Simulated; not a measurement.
# K4I3Cl, HSE06: a self-consistent calculation at fixed positions

Program: an electronic-structure code (development build), plane waves with its own PAW datasets. The cell is a known structure type with other elements put in, then strained and with its atoms displaced. It was generated, and needn't be a real material.

## Input

Lengths are in Å, energies in eV and positions fractional. Keys for the starting density, mixing and convergence are left out.

```yaml
crystal:
  lattice:
    - [6.721126, 0.027898, 0.035288]
    - [0.027898, 6.965088, -0.014752]
    - [0.035288, -0.014752, 6.960092]
  atoms:
    - { symbol: K, position: [0.958331, 0.934154, 0.998796] }
    - { symbol: K, position: [0.534517, 0.493531, 0.016621] }
    - { symbol: K, position: [0.440283, 0.087238, 0.51973] }
    - { symbol: K, position: [0.060757, 0.500548, 0.488022] }
    - { symbol: I, position: [0.031451, 0.531176, 0.993566] }
    - { symbol: I, position: [0.98249, 0.969733, 0.526606] }
    - { symbol: I, position: [0.536599, 0.001543, 0.993766] }
    - { symbol: Cl, position: [0.516412, 0.507432, 0.455729] }
kpoints:
  mp_grid: { grid: [2, 2, 2], shift: [0, 0, 0] }
magnetization:
  spin_polarized: false
scf:
  occupations: { method: fermi_dirac }
hamiltonian:
  pseudopotentials: { kind: paw }
  xc: hse06
basis:
  ecutwfc: 420
```

## Result

The hybrid ran on the mesh above. Its free energy and density were then corrected to a 3×3×3 mesh, by adding the change that a PBE run showed between the two meshes.

- Free energy: -29799.7397 eV per cell, -3724.9675 eV per atom (its zero depends on the PAW datasets)
- Valence electrons: 94
- k-points at the start of the run: 8
- Spin: not polarised

Electrons near each atom are the smooth valence density's integral over a sphere (radii in Å: K 1.40, I 1.40, Cl 1.28). The spheres may overlap, only waves up to 11 Å⁻¹ are summed, and the values aren't ionic charges.

| Atom | Electrons |
|---|---|
| K 1 | 7.95 |
| K 2 | 7.83 |
| K 3 | 7.83 |
| K 4 | 7.82 |
| I 5 | 15.22 |
| I 6 | 15.18 |
| I 7 | 15.20 |
| Cl 8 | 6.23 |

Long-wave Fourier components of the smooth valence density, as its integral over the cell times exp(-iG·r), in electrons:

| h k l | d, Å | Re | Im |
|---|---|---|---|
| 0 1 0 | 6.965 | 7.29 | 4.89 |
| 0 0 1 | 6.960 | 9.50 | 1.65 |
| 1 0 0 | 6.721 | 8.90 | 0.80 |
| 0 1 -1 | 4.934 | -7.16 | -0.10 |
| 0 1 1 | 4.912 | -7.31 | 11.6 |
| 1 0 1 | 4.860 | -7.95 | 10.0 |
| 1 1 0 | 4.856 | -8.37 | 18.7 |
| 1 -1 0 | 4.817 | -5.01 | -4.09 |
| 1 0 -1 | 4.810 | -8.22 | 3.31 |
| 1 1 1 | 3.991 | -18.7 | 3.03 |
| 1 -1 1 | 3.980 | -19.5 | 3.25 |
| 1 1 -1 | 3.974 | -16.2 | 5.47 |
| 1 -1 -1 | 3.942 | -20.6 | 4.97 |
| 0 2 0 | 3.482 | 54.8 | -1.22 |

This state isn't known to be the ground state.
